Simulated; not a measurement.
# ZnP2K4, PBE: a self-consistent calculation at fixed positions

Program: an electronic-structure code (development build), plane waves with its own PAW datasets. The cell is strained, with displaced atoms. It was generated, and needn't be a real material.

## Input

Lengths are in Å, energies in eV and positions fractional. Keys for the starting density, mixing and convergence are left out.

```yaml
crystal:
  lattice:
    - [5.825775, 0.060943, -0.060679]
    - [-2.860109, 4.879286, 0.06004]
    - [-0.128393, -3.220488, 8.59506]
  atoms:
    - { symbol: Zn, position: [0.012772, 0.029592, 0.011698] }
    - { symbol: P, position: [0.048492, 0.160813, 0.244883] }
    - { symbol: P, position: [0.90127, 0.824687, 0.740203] }
    - { symbol: K, position: [0.383175, 0.785142, 0.156893] }
    - { symbol: K, position: [0.61463, 0.218253, 0.834996] }
    - { symbol: K, position: [0.237133, 0.437154, 0.628212] }
    - { symbol: K, position: [0.790314, 0.593722, 0.387877] }
kpoints:
  mp_grid: { grid: [4, 4, 2], shift: [0.5, 0.0, 0.5] }
magnetization:
  spin_polarized: false
scf:
  occupations: { method: fermi_dirac }
  lower_state_search: "off"
hamiltonian:
  pseudopotentials: { kind: paw }
  xc: pbe
basis:
  ecutwfc: 420
```

## Result

- Free energy: -10984.0577 eV per cell, -1569.1511 eV per atom (its zero depends on the PAW datasets)
- Energy extrapolated to zero smearing: -10984.0574 eV per cell
- Valence electrons: 58
- k-points at the start of the run: 16
- Spin: not polarised

Electrons near each atom are the smooth valence density's integral over a sphere (radii in Å: Zn 1.40, P 1.39, K 1.40). The spheres may overlap, only waves up to 11 Å⁻¹ are summed, and the values aren't ionic charges.

| Atom | Electrons |
|---|---|
| Zn 1 | 11.58 |
| P 2 | 4.61 |
| P 3 | 4.34 |
| K 4 | 7.83 |
| K 5 | 7.84 |
| K 6 | 7.84 |
| K 7 | 7.84 |

Long-wave Fourier components of the smooth valence density, as its integral over the cell times exp(-iG·r), in electrons:

| h k l | d, Å | Re | Im |
|---|---|---|---|
| 0 0 1 | 8.613 | 8.00 | 0.01 |
| 1 0 0 | 4.951 | 8.94 | -0.03 |
| 1 -1 0 | 4.896 | 9.70 | 1.62 |
| 0 1 -1 | 4.811 | 11.1 | -1.02 |
| 1 0 -1 | 4.728 | 4.72 | 0.63 |
| 0 1 0 | 4.608 | 4.38 | -0.59 |
| 1 -1 1 | 4.595 | 3.04 | 1.44 |
| 0 0 2 | 4.306 | -1.95 | -2.49 |
| 1 -1 -1 | 3.983 | -0.41 | 1.90 |
| 1 0 1 | 3.958 | 1.65 | -3.33 |
| 0 1 -2 | 3.885 | -0.30 | 0.56 |
| 1 0 -2 | 3.636 | 26.9 | 0.05 |
| 0 1 1 | 3.581 | 26.4 | -4.25 |
| 1 -1 2 | 3.536 | 26.2 | -1.54 |

This state isn't known to be the ground state.
